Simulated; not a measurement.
# Sb4Na4F24Te, r2SCAN: a self-consistent calculation at fixed positions

Program: an electronic-structure code (development build), plane waves with its own PAW datasets. The cell is a crystal's, with a point defect. It was generated, and needn't be a real material. It carries a charge of -1 e.

## Input

Lengths are in Å, energies in eV and positions fractional. Keys for the starting density, mixing and convergence are left out.

```yaml
crystal:
  lattice:
    - [-4.185598, 8.36057, 4.189186]
    - [4.243275, -4.128939, 8.333356]
    - [4.220811, 4.179608, 0.036567]
  atoms:
    - { symbol: Sb, position: [0.998448, 0.001854, 0.991231] }
    - { symbol: Sb, position: [0.019518, 0.499538, 0.527738] }
    - { symbol: Sb, position: [0.515553, 0.775864, 0.757372] }
    - { symbol: Sb, position: [0.498623, 0.262885, 0.277776] }
    - { symbol: Na, position: [0.274093, 0.384182, 0.86897] }
    - { symbol: Na, position: [0.243227, 0.870588, 0.358502] }
    - { symbol: Na, position: [0.751592, 0.121391, 0.630124] }
    - { symbol: Na, position: [0.753157, 0.617456, 0.086173] }
    - { symbol: F, position: [0.414122, 0.800049, 0.03598] }
    - { symbol: F, position: [0.38428, 0.290239, 0.523792] }
    - { symbol: F, position: [0.874654, 0.04355, 0.307744] }
    - { symbol: F, position: [0.895541, 0.548604, 0.81232] }
    - { symbol: F, position: [0.107185, 0.417306, 0.690385] }
    - { symbol: F, position: [0.115612, 0.962218, 0.138456] }
    - { symbol: F, position: [0.585039, 0.677004, 0.90217] }
    - { symbol: F, position: [0.607969, 0.171503, 0.365596] }
    - { symbol: F, position: [0.113755, 0.440439, 0.233146] }
    - { symbol: F, position: [0.117979, 0.948345, 0.731585] }
    - { symbol: F, position: [0.60397, 0.686088, 0.475901] }
    - { symbol: F, position: [0.609193, 0.184344, 0.954645] }
    - { symbol: F, position: [0.385301, 0.780402, 0.598187] }
    - { symbol: F, position: [0.380015, 0.290128, 0.070875] }
    - { symbol: F, position: [0.910294, 0.050975, 0.80463] }
    - { symbol: F, position: [0.870555, 0.520751, 0.362052] }
    - { symbol: F, position: [0.115663, 0.1811, 0.895877] }
    - { symbol: F, position: [0.106176, 0.67768, 0.461606] }
    - { symbol: F, position: [0.589469, 0.928223, 0.669041] }
    - { symbol: F, position: [0.596158, 0.405972, 0.206887] }
    - { symbol: F, position: [0.385967, 0.586211, 0.836955] }
    - { symbol: F, position: [0.402475, 0.084364, 0.333757] }
    - { symbol: F, position: [0.871081, 0.33119, 0.545856] }
    - { symbol: F, position: [0.887617, 0.822148, 0.040832] }
    - { symbol: Te, position: [0.156813, 0.223466, 0.412992] }
kpoints:
  mp_grid: { grid: [2, 2, 3], shift: [0.0, 0.5, 0.5] }
magnetization:
  spin_polarized: false
scf:
  occupations: { method: fermi_dirac, width: 0.0952 }
  lower_state_search: "off"
hamiltonian:
  pseudopotentials: { kind: paw }
  xc: r2scan
total_charge: -1
basis:
  ecutwfc: 500
```

## Result

- Free energy: -58376.2634 eV per cell, -1768.9777 eV per atom (its zero depends on the PAW datasets)
- Energy extrapolated to zero smearing: -58376.1721 eV per cell
- Valence electrons: 281
- k-points at the start of the run: 6
- Spin: not polarised

Electrons near each atom are the smooth valence density's integral over a sphere (radii in Å: Sb 1.40, Na 1.40, F 0.96, Te 1.40). The spheres may overlap, only waves up to 11 Å⁻¹ are summed, and the values aren't ionic charges.

| Atom | Electrons |
|---|---|
| Sb 1 | 14.77 |
| Sb 2 | 14.17 |
| Sb 3 | 16.05 |
| Sb 4 | 16.08 |
| Na 5 | 8.41 |
| Na 6 | 8.24 |
| Na 7 | 8.36 |
| Na 8 | 8.33 |
| F 9 | 6.90 |
| F 10 | 6.99 |
| F 11 | 6.72 |
| F 12 | 6.79 |
| F 13 | 6.85 |
| F 14 | 6.86 |
| F 15 | 6.94 |
| F 16 | 6.88 |
| F 17 | 6.78 |
| F 18 | 6.84 |
| F 19 | 6.75 |
| F 20 | 6.72 |
| F 21 | 6.81 |
| F 22 | 6.76 |
| F 23 | 6.88 |
| F 24 | 6.72 |
| F 25 | 6.74 |
| F 26 | 6.80 |
| F 27 | 6.99 |
| F 28 | 7.02 |
| F 29 | 6.76 |
| F 30 | 6.81 |
| F 31 | 6.74 |
| F 32 | 6.76 |
| Te 33 | 14.08 |

Long-wave Fourier components of the smooth valence density, as the integral over the cell of the density times exp(-iG·r), in electrons:

| h k l | d, Å | Re | Im |
|---|---|---|---|
| 0 1 0 | 10.058 | 3.77 | -18.9 |
| 1 0 0 | 9.660 | 4.46 | -14.4 |
| 1 -1 0 | 7.683 | 13.3 | 8.90 |
| 1 1 0 | 6.420 | -11.4 | -9.81 |
| 0 0 1 | 5.679 | -12.5 | 1.54 |
| 1 0 1 | 5.676 | -10.1 | 11.2 |
| 0 1 1 | 5.093 | -14.3 | 15.5 |
| 0 2 0 | 5.029 | -10.6 | -2.47 |
| 1 -1 1 | 5.025 | -6.40 | -9.56 |
| 1 1 1 | 4.865 | 46.8 | 4.94 |
| 2 0 0 | 4.830 | 40.9 | -13.1 |
| 1 -2 0 | 4.826 | 39.0 | 14.3 |
| 0 1 -1 | 4.809 | 41.8 | 16.7 |
| 2 -1 0 | 4.692 | 12.8 | -13.4 |

This state isn't known to be the ground state.
